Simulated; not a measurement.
# FeNiC2Nd, r2SCAN: a self-consistent calculation at fixed positions

Program: an electronic-structure code (development build), plane waves with its own PAW datasets. The cell is a stack of two films. It was generated, and needn't be a real material.

## Input

Lengths are in Å, energies in eV and positions fractional. Keys for the starting density, mixing and convergence are left out.

```yaml
crystal:
  lattice:
    - [4.087147, -0.106617, -0.03023]
    - [-0.082531, 3.073478, 0.029641]
    - [-0.046263, 0.058601, 6.329071]
  atoms:
    - { symbol: Fe, position: [0.823793, 0.613944, 0.13858] }
    - { symbol: Ni, position: [0.321018, 0.125981, 0.136844] }
    - { symbol: C, position: [0.672381, 0.460143, 0.770325] }
    - { symbol: C, position: [0.680038, 0.458908, 0.544442] }
    - { symbol: Nd, position: [0.178136, 0.961269, 0.659968] }
kpoints:
  mp_grid: { grid: [5, 6, 3], shift: [0.0, 0.0, 0.0] }
magnetization:
  spin_polarized: false
scf:
  occupations: { method: fermi_dirac }
  lower_state_search: standard
hamiltonian:
  pseudopotentials: { kind: paw }
  xc: r2scan
basis:
  ecutwfc: 500
```

## Result

- Free energy: -18171.6384 eV per cell, -3634.3277 eV per atom (its zero depends on the PAW datasets)
- Energy extrapolated to zero smearing: -18171.3825 eV per cell
- Valence electrons: 56
- k-points at the start of the run: 46
- Spin: not polarised

Electrons near each atom are the smooth valence density's integral over a sphere (radii in Å: Fe 1.40, Ni 1.38, C 1.06, Nd 1.40). The spheres may overlap, only waves up to 11 Å⁻¹ are summed, and the values aren't ionic charges.

| Atom | Electrons |
|---|---|
| Fe 1 | 15.20 |
| Ni 2 | 17.32 |
| C 3 | 3.91 |
| C 4 | 3.90 |
| Nd 5 | 11.61 |

Long-wave Fourier components of the smooth valence density, as its integral over the cell times exp(-iG·r), in electrons:

| h k l | d, Å | Re | Im |
|---|---|---|---|
| 0 0 1 | 6.328 | 11.3 | -9.80 |
| 1 0 0 | 4.082 | 0.47 | -4.68 |
| 1 0 -1 | 3.453 | -2.62 | -1.59 |
| 1 0 1 | 3.409 | -0.09 | 1.89 |
| 0 0 2 | 3.164 | -7.26 | -32.3 |
| 0 1 0 | 3.070 | 2.83 | -1.82 |
| 0 1 1 | 2.782 | -2.73 | -0.27 |
| 0 1 -1 | 2.742 | 1.55 | -3.20 |
| 1 -1 0 | 2.518 | 8.53 | -30.0 |
| 1 0 -2 | 2.518 | 5.00 | 2.99 |
| 1 0 2 | 2.484 | -6.38 | 0.86 |
| 1 1 0 | 2.394 | -15.2 | -13.7 |
| 1 -1 -1 | 2.359 | 13.2 | -5.99 |
| 1 -1 1 | 2.321 | -6.35 | -13.1 |

This state isn't known to be the ground state.
